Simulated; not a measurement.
# Y4Ge4Al4, PBE: a self-consistent calculation at fixed positions

Program: an electronic-structure code (development build), plane waves with its own PAW datasets. The cell is strained, with displaced atoms. It was generated, and needn't be a real material.

## Input

Lengths are in Å, energies in eV and positions fractional. Keys for the starting density, mixing and convergence are left out.

```yaml
crystal:
  lattice:
    - [6.245364, 5.427705, -0.023536]
    - [1.992129, -5.323351, -0.007152]
    - [0.021838, 0.000574, -5.84611]
  atoms:
    - { symbol: "Y", position: [0.166406, 0.498296, 0.762614] }
    - { symbol: "Y", position: [0.65201, 0.041801, 0.790741] }
    - { symbol: "Y", position: [0.332444, 0.941476, 0.236629] }
    - { symbol: "Y", position: [0.834539, 0.469875, 0.266724] }
    - { symbol: Ge, position: [0.305943, 0.077866, 0.780792] }
    - { symbol: Ge, position: [0.794664, 0.596162, 0.739754] }
    - { symbol: Ge, position: [0.212229, 0.44383, 0.273035] }
    - { symbol: Ge, position: [0.697712, 0.880843, 0.284392] }
    - { symbol: Al, position: [0.982121, 0.978207, 0.001706] }
    - { symbol: Al, position: [0.49037, 0.506119, 0.031398] }
    - { symbol: Al, position: [0.979499, 0.001517, 0.493215] }
    - { symbol: Al, position: [0.470275, 0.461781, 0.498821] }
kpoints:
  mp_grid: { grid: [3, 4, 3], shift: [0.0, 0.0, 0.5] }
magnetization:
  spin_polarized: false
scf:
  occupations: { method: fermi_dirac }
  lower_state_search: "off"
hamiltonian:
  pseudopotentials: { kind: paw }
  xc: pbe
basis:
  ecutwfc: 420
```

## Result

- Free energy: -34731.3514 eV per cell, -2894.2793 eV per atom (its zero depends on the PAW datasets)
- Energy extrapolated to zero smearing: -34731.2833 eV per cell
- Valence electrons: 112
- k-points at the start of the run: 19
- Spin: not polarised

Electrons near each atom are the smooth valence density's integral over a sphere (radii in Å: Y 1.40, Ge 1.40, Al 1.40). The spheres may overlap, only waves up to 11 Å⁻¹ are summed, and the values aren't ionic charges.

| Atom | Electrons |
|---|---|
| Y 1 | 8.90 |
| Y 2 | 8.87 |
| Y 3 | 8.93 |
| Y 4 | 8.89 |
| Ge 5 | 13.05 |
| Ge 6 | 13.01 |
| Ge 7 | 13.16 |
| Ge 8 | 13.11 |
| Al 9 | 2.02 |
| Al 10 | 2.10 |
| Al 11 | 2.07 |
| Al 12 | 2.10 |

Long-wave Fourier components of the smooth valence density, as its integral over the cell times exp(-iG·r), in electrons:

| h k l | d, Å | Re | Im |
|---|---|---|---|
| 1 0 0 | 7.751 | -2.64 | -0.60 |
| 0 0 1 | 5.846 | -0.18 | -0.59 |
| 1 -1 0 | 5.348 | -3.32 | 0.93 |
| 0 1 0 | 5.325 | -2.45 | 4.36 |
| 1 0 1 | 4.683 | -2.53 | -3.68 |
| 1 0 -1 | 4.652 | -1.74 | -3.59 |
| 1 -1 1 | 3.946 | 19.8 | -3.10 |
| 0 1 1 | 3.946 | 10.1 | 0.83 |
| 1 -1 -1 | 3.946 | -25.1 | -3.82 |
| 0 1 -1 | 3.927 | -0.83 | -5.03 |
| 2 0 0 | 3.876 | -44.4 | 1.83 |
| 2 -1 0 | 3.837 | 4.12 | 4.56 |
| 1 1 0 | 3.811 | -37.1 | 0.05 |
| 2 0 1 | 3.241 | -1.13 | 2.30 |

This state isn't known to be the ground state.
